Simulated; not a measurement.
# K2NaF6Mo, a composed functional: a self-consistent calculation at fixed positions

Program: an electronic-structure code (development build), plane waves with its own PAW datasets. The cell matches entry 1527543 of the Crystallography Open Database, at 1.030 times its volume per atom.

## Input

Lengths are in Å, energies in eV and positions fractional. Keys for the starting density, mixing and convergence are left out.

```yaml
crystal:
  lattice:
    - [0.0, 4.292445, 4.292445]
    - [4.292445, 0.0, 4.292445]
    - [4.292445, 4.292445, 0.0]
  atoms:
    - { symbol: K, position: [0.25, 0.25, 0.25] }
    - { symbol: K, position: [0.75, 0.75, 0.75] }
    - { symbol: Na, position: [0.5, 0.5, 0.5] }
    - { symbol: F, position: [0.76, 0.24, 0.24] }
    - { symbol: F, position: [0.24, 0.76, 0.24] }
    - { symbol: F, position: [0.24, 0.76, 0.76] }
    - { symbol: F, position: [0.76, 0.24, 0.76] }
    - { symbol: F, position: [0.24, 0.24, 0.76] }
    - { symbol: F, position: [0.76, 0.76, 0.24] }
    - { symbol: Mo, position: [0.0, 0.0, 0.0] }
kpoints:
  mp_grid: { grid: [4, 4, 4], shift: [0.0, 0.0, 0.0] }
magnetization:
  spin_polarized: false
scf:
  occupations: { method: fermi_dirac }
  lower_state_search: "off"
hamiltonian:
  pseudopotentials: { kind: paw }
  xc: { exchange: rpbe, correlation: pbe }
total_charge: -1
basis:
  ecutwfc: 420
```

## Result

- Free energy: -14398.9484 eV per cell, -1439.8948 eV per atom (its zero depends on the PAW datasets)
- Energy extrapolated to zero smearing: -14398.7575 eV per cell
- Valence electrons: 84
- k-points at the start of the run: 8
- Spin: not polarised

Electrons near each atom are the smooth valence density's integral over a sphere (radii in Å: K 1.40, Na 1.40, F 0.96, Mo 1.40). The spheres may overlap, only waves up to 11 Å⁻¹ are summed, and the values aren't ionic charges.

| Atom | Electrons |
|---|---|
| K 1 | 7.82 |
| K 2 | 7.82 |
| Na 3 | 8.57 |
| F 4 | 6.76 |
| F 5 | 6.76 |
| F 6 | 6.76 |
| F 7 | 6.76 |
| F 8 | 6.76 |
| F 9 | 6.76 |
| Mo 10 | 13.14 |

Long-wave Fourier components of the smooth valence density, as its integral over the cell times exp(-iG·r), in electrons:

| h k l | d, Å | Re | Im |
|---|---|---|---|
| 0 0 1 | 4.957 | 5.67 | 0.00 |
| 0 1 0 | 4.957 | 5.67 | 0.00 |
| 1 0 0 | 4.957 | 5.67 | 0.00 |
| 1 1 1 | 4.957 | 5.67 | 0.00 |
| 0 1 1 | 4.292 | 17.6 | 0.00 |
| 1 0 1 | 4.292 | 17.6 | 0.00 |
| 1 1 0 | 4.292 | 17.6 | 0.00 |
| 0 1 -1 | 3.035 | 13.8 | 0.00 |
| 1 0 -1 | 3.035 | 13.8 | 0.00 |
| 1 1 2 | 3.035 | 13.8 | 0.00 |
| 1 2 1 | 3.035 | 13.8 | 0.00 |
| 1 -1 0 | 3.035 | 13.8 | 0.00 |
| 2 1 1 | 3.035 | 13.8 | 0.00 |
| 0 1 2 | 2.588 | -0.23 | 0.00 |

This state isn't known to be the ground state.
